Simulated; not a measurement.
# O8Ta2Pr2, a composed functional: a self-consistent calculation at fixed positions

Program: an electronic-structure code (development build), plane waves with its own PAW datasets. The cell is a known structure type with other elements put in, at an estimated volume. It was generated, and needn't be a real material.

## Input

Lengths are in Å, energies in eV and positions fractional. Keys for the starting density, mixing and convergence are left out.

```yaml
crystal:
  lattice:
    - [5.41317564, 0.0, 0.0]
    - [0.0, 5.60325638, 0.0]
    - [-0.55386904, 0.0, 5.19988244]
  atoms:
    - { symbol: O, position: [0.0995, 0.0844, 0.2505] }
    - { symbol: O, position: [0.4005, 0.0844, 0.7495] }
    - { symbol: O, position: [0.9005, 0.9156, 0.7495] }
    - { symbol: O, position: [0.5995, 0.9156, 0.2505] }
    - { symbol: O, position: [0.5018, 0.433, 0.2704] }
    - { symbol: O, position: [0.9982, 0.433, 0.7296] }
    - { symbol: O, position: [0.4982, 0.567, 0.7296] }
    - { symbol: O, position: [0.0018, 0.567, 0.2704] }
    - { symbol: Ta, position: [0.25, 0.3038, 0.0] }
    - { symbol: Ta, position: [0.75, 0.6962, 0.0] }
    - { symbol: Pr, position: [0.25, 0.7681, 0.5] }
    - { symbol: Pr, position: [0.75, 0.2319, 0.5] }
kpoints:
  mp_grid: { grid: [4, 3, 4], shift: [0.5, 0.0, 0.5] }
magnetization:
  spin_polarized: false
scf:
  occupations: { method: fermi_dirac }
  lower_state_search: "off"
hamiltonian:
  pseudopotentials: { kind: paw }
  xc: { exchange: { slater: 0.22, pbe: 0.78 }, correlation: lyp }
basis:
  ecutwfc: 420
```

## Result

- Free energy: -37963.2425 eV per cell, -3163.6035 eV per atom (its zero depends on the PAW datasets)
- Energy extrapolated to zero smearing: -37962.8341 eV per cell
- Valence electrons: 100
- k-points at the start of the run: 16
- Spin: not polarised

Electrons near each atom are the smooth valence density's integral over a sphere (radii in Å: O 0.95, Ta 1.40, Pr 1.40). The spheres may overlap, only waves up to 11 Å⁻¹ are summed, and the values aren't ionic charges.

| Atom | Electrons |
|---|---|
| O 1 | 5.67 |
| O 2 | 5.67 |
| O 3 | 5.67 |
| O 4 | 5.67 |
| O 5 | 5.80 |
| O 6 | 5.80 |
| O 7 | 5.80 |
| O 8 | 5.80 |
| Ta 9 | 11.35 |
| Ta 10 | 11.35 |
| Pr 11 | 10.78 |
| Pr 12 | 10.78 |

Long-wave Fourier components of the smooth valence density, as the integral over the cell of the density times exp(-iG·r), in electrons:

| h k l | d, Å | Re | Im |
|---|---|---|---|
| 0 1 0 | 5.603 | -5.42 | 0.00 |
| 0 0 1 | 5.200 | -2.13 | 0.00 |
| 1 1 0 | 3.882 | -6.41 | 0.00 |
| 1 -1 0 | 3.882 | 6.41 | 0.00 |
| 0 1 1 | 3.812 | -4.63 | 0.00 |
| 0 1 -1 | 3.812 | -4.63 | 0.00 |
| 1 1 -1 | 3.231 | -25.3 | 0.00 |
| 1 -1 -1 | 3.231 | 25.3 | 0.00 |
| 1 1 1 | 3.003 | -23.4 | 0.00 |
| 1 -1 1 | 3.003 | 23.4 | 0.00 |
| 0 2 0 | 2.802 | 0.69 | 0.00 |
| 2 0 0 | 2.691 | 1.14 | 0.00 |
| 0 0 2 | 2.600 | -12.3 | 0.00 |
| 2 0 -1 | 2.501 | 11.4 | 0.00 |

This state isn't known to be the ground state. Spin polarisation was switched off, and a magnetic state may lie much lower.
